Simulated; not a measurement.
# O2Eu2I2, PBE +U: a self-consistent calculation at fixed positions

Program: an electronic-structure code (development build), plane waves with its own PAW datasets. The cell is a known structure type with other elements put in, at an estimated volume. It was generated, and needn't be a real material.

## Input

Lengths are in Å, energies in eV and positions fractional. Keys for the starting density, mixing and convergence are left out.

```yaml
crystal:
  lattice:
    - [4.255462, 0.0, 0.0]
    - [0.0, 4.255462, 0.0]
    - [0.0, 0.0, 9.656989]
  atoms:
    - { symbol: O, position: [0.0, 0.0, 0.0] }
    - { symbol: O, position: [0.5, 0.5, 0.0] }
    - { symbol: Eu, position: [0.0, 0.5, 0.1311] }
    - { symbol: Eu, position: [0.5, 0.0, 0.8689] }
    - { symbol: I, position: [0.0, 0.5, 0.6699] }
    - { symbol: I, position: [0.5, 0.0, 0.3301] }
kpoints:
  mp_grid: { grid: [4, 4, 2], shift: [0.5, 0.5, 0.0] }
magnetization:
  spin_polarized: true
scf:
  occupations: { method: fermi_dirac }
hamiltonian:
  pseudopotentials: { kind: paw }
  xc: pbe
  hubbard:
    projectors: all-electron-ortho-atomic
    sites: [{ species: Eu, l: f, u_eff: 4.07 }]
    double_counting: amf
basis:
  ecutwfc: 420
```

## Result

- Free energy: -33706.2504 eV per cell, -5617.7084 eV per atom (its zero depends on the PAW datasets)
- Energy extrapolated to zero smearing: -33706.2413 eV per cell
- Valence electrons: 80
- k-points at the start of the run: 16 (the crystal's symmetry wasn't imposed)
- Spin: collinear, with every site's spin moment under 0.01 μB

Electrons near each atom are the smooth valence density's integral over a sphere (radii in Å: O 0.95, Eu 1.40, I 1.40). The spheres may overlap, only waves up to 11 Å⁻¹ are summed, and the values aren't ionic charges.

| Atom | Electrons |
|---|---|
| O 1 | 5.59 |
| O 2 | 5.59 |
| Eu 3 | 14.46 |
| Eu 4 | 14.46 |
| I 5 | 15.09 |
| I 6 | 15.09 |

Long-wave Fourier components of the smooth valence density, as its integral over the cell times exp(-iG·r), in electrons:

| h k l | d, Å | Re | Im |
|---|---|---|---|
| 0 0 1 | 9.657 | 17.7 | 0.00 |
| 0 0 2 | 4.829 | -5.40 | 0.00 |
| 0 1 1 | 3.894 | 0.00 | -4.71 |
| 0 1 -1 | 3.894 | 0.00 | 4.71 |
| 1 0 1 | 3.894 | 0.00 | 4.71 |
| 1 0 -1 | 3.894 | 0.00 | -4.71 |
| 0 0 3 | 3.219 | 15.0 | 0.00 |
| 0 1 2 | 3.192 | 0.00 | 38.0 |
| 0 1 -2 | 3.192 | 0.00 | -38.0 |
| 1 0 2 | 3.192 | 0.00 | -38.0 |
| 1 0 -2 | 3.192 | 0.00 | 38.0 |
| 1 1 0 | 3.009 | -30.1 | 0.00 |
| 1 -1 0 | 3.009 | -30.1 | 0.00 |
| 1 1 1 | 2.873 | 5.75 | 0.00 |

This state isn't known to be the ground state.
